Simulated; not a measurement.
# Cr4S4, LDA +U: a self-consistent calculation at fixed positions

Program: an electronic-structure code (development build), plane waves with its own PAW datasets. The cell is a known structure type with other elements put in, at an estimated volume. It was generated, and needn't be a real material.

## Input

Lengths are in Å, energies in eV and positions fractional. Keys for the starting density, mixing and convergence are left out.

```yaml
crystal:
  lattice:
    - [1.85187066, 3.20753144, 6.0585486]
    - [-1.85187066, 3.20753144, 0.0]
    - [1.85187066, 3.20753144, -6.0585486]
  atoms:
    - { symbol: Cr, position: [0.166665, 0.33334, 0.166665], spin: 3.0 }
    - { symbol: Cr, position: [0.666665, 0.33334, 0.666665], spin: 3.0 }
    - { symbol: Cr, position: [0.08333, 0.66667, 0.58333], spin: -3.0 }
    - { symbol: Cr, position: [0.58333, 0.66667, 0.08333], spin: -3.0 }
    - { symbol: S, position: [0.359165, 0.33334, 0.974165] }
    - { symbol: S, position: [0.859165, 0.33334, 0.474165] }
    - { symbol: S, position: [0.27583, 0.66667, 0.39083] }
    - { symbol: S, position: [0.77583, 0.66667, 0.89083] }
kpoints:
  mp_grid: { grid: [3, 6, 3], shift: [0.5, 0.5, 0.5] }
magnetization:
  spin_polarized: true
scf:
  occupations: { method: fermi_dirac }
hamiltonian:
  pseudopotentials: { kind: paw }
  xc: lda
  hubbard:
    projectors: all-electron-ortho-atomic
    sites: [{ species: Cr, l: d, u_eff: 3.47 }]
basis:
  ecutwfc: 420
```

## Result

- Free energy: -16763.7697 eV per cell, -2095.4712 eV per atom (its zero depends on the PAW datasets)
- Energy extrapolated to zero smearing: -16763.7035 eV per cell
- Valence electrons: 80
- k-points at the start of the run: 27
- Spin: collinear
- Total spin moment of the cell: about -16.0 μB

Electrons near each atom are the smooth valence density's integral over a sphere (radii in Å: Cr 1.40, S 1.32). The spheres may overlap, only waves up to 11 Å⁻¹ are summed, and the values aren't ionic charges. The spin moments are the program's own, from other spheres that don't overlap.

| Atom | Electrons | Spin moment, μB |
|---|---|---|
| Cr 1 | 13.61 | -3.29 |
| Cr 2 | 13.61 | -3.29 |
| Cr 3 | 13.61 | -3.29 |
| Cr 4 | 13.61 | -3.29 |
| S 5 | 5.68 | 0.12 |
| S 6 | 5.68 | 0.12 |
| S 7 | 5.68 | 0.12 |
| S 8 | 5.68 | 0.12 |

Long-wave Fourier components of the smooth valence density, as the integral over the cell of the density times exp(-iG·r), in electrons:

| h k l | d, Å | Re | Im |
|---|---|---|---|
| 1 0 1 | 3.208 | -25.5 | 0.00 |
| 1 1 1 | 3.208 | -25.5 | 0.00 |
| 0 1 0 | 3.208 | -25.5 | 0.00 |
| 2 0 -2 | 3.029 | 39.2 | 10.8 |
| 0 0 2 | 2.835 | 5.49 | -25.1 |
| 2 0 0 | 2.835 | -5.49 | -25.1 |
| 0 1 2 | 2.835 | -5.49 | 25.1 |
| 2 1 0 | 2.835 | 5.49 | 25.1 |
| 1 1 -1 | 2.835 | -5.49 | -25.2 |
| 1 -1 -1 | 2.835 | 5.49 | 25.2 |
| 3 0 -1 | 2.202 | -15.1 | -2.42 |
| 1 0 -3 | 2.202 | -15.1 | -2.42 |
| 1 -1 -3 | 2.202 | -15.1 | -2.42 |
| 2 -1 -2 | 2.202 | -15.1 | -2.42 |

A later search on this cell and these settings reached a state 1.1 meV per atom lower, so the state above isn't the ground state.
